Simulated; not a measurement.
# Li3Ir4B4, a composed functional: a self-consistent calculation at fixed positions

Program: an electronic-structure code (development build), plane waves with its own PAW datasets. The cell is a crystal's, with a point defect. It was generated, and needn't be a real material.

## Input

Lengths are in Å, energies in eV and positions fractional. Keys for the starting density, mixing and convergence are left out.

```yaml
crystal:
  lattice:
    - [-0.039866, 4.886228, 3.024784]
    - [0.029269, -4.865385, 2.993589]
    - [5.503635, -0.049943, -3.018253]
  atoms:
    - { symbol: Li, position: [0.464363, 0.458498, 0.980917] }
    - { symbol: Li, position: [0.969637, 0.500647, 0.511872] }
    - { symbol: Li, position: [0.000441, 0.962722, 0.456768] }
    - { symbol: Ir, position: [0.535695, 0.25454, 0.512809] }
    - { symbol: Ir, position: [0.276081, 0.99029, 0.981651] }
    - { symbol: Ir, position: [0.498186, 0.753252, 0.459151] }
    - { symbol: Ir, position: [0.722186, 0.971425, 0.002992] }
    - { symbol: B, position: [0.204115, 0.304332, 0.273907] }
    - { symbol: B, position: [0.55501, 0.936201, 0.265304] }
    - { symbol: B, position: [0.847489, 0.726328, 0.776086] }
    - { symbol: B, position: [0.455163, 0.069855, 0.744722] }
kpoints:
  mp_grid: { grid: [4, 4, 4], shift: [0.0, 0.0, 0.5] }
magnetization:
  spin_polarized: false
scf:
  occupations: { method: fermi_dirac }
  lower_state_search: "off"
hamiltonian:
  pseudopotentials: { kind: paw }
  xc: { exchange: b88, correlation: pbe }
basis:
  ecutwfc: 420
```

## Result

- Free energy: -49141.8064 eV per cell, -4467.4369 eV per atom (its zero depends on the PAW datasets)
- Energy extrapolated to zero smearing: -49141.7593 eV per cell
- Valence electrons: 89
- k-points at the start of the run: 32
- Spin: not polarised

Electrons near each atom are the smooth valence density's integral over a sphere (radii in Å: Li 1.40, Ir 1.40, B 1.15). The spheres may overlap, only waves up to 11 Å⁻¹ are summed, and the values aren't ionic charges.

| Atom | Electrons |
|---|---|
| Li 1 | 2.95 |
| Li 2 | 3.05 |
| Li 3 | 2.85 |
| Ir 4 | 16.25 |
| Ir 5 | 16.26 |
| Ir 6 | 16.36 |
| Ir 7 | 16.08 |
| B 8 | 2.70 |
| B 9 | 3.64 |
| B 10 | 2.86 |
| B 11 | 3.07 |

Long-wave Fourier components of the smooth valence density, as its integral over the cell times exp(-iG·r), in electrons:

| h k l | d, Å | Re | Im |
|---|---|---|---|
| 0 0 1 | 5.498 | -2.13 | -1.28 |
| 1 -1 0 | 4.875 | -3.71 | -0.65 |
| 1 0 -1 | 4.672 | 16.2 | -5.24 |
| 0 1 0 | 4.639 | 27.1 | 3.21 |
| 1 0 0 | 4.635 | -31.0 | 2.58 |
| 0 1 -1 | 4.623 | 21.9 | 2.56 |
| 1 -1 -1 | 3.674 | -7.81 | 1.90 |
| 1 -1 1 | 3.622 | 12.5 | -0.11 |
| 1 1 -1 | 3.009 | -2.29 | 0.47 |
| 1 0 -2 | 2.998 | -21.6 | 5.62 |
| 0 1 1 | 2.984 | 19.8 | 2.41 |
| 0 1 -2 | 2.971 | 22.0 | -1.82 |
| 1 0 1 | 2.969 | 10.3 | -1.01 |
| 2 -1 -1 | 2.785 | -17.1 | 4.52 |

This state isn't known to be the ground state.
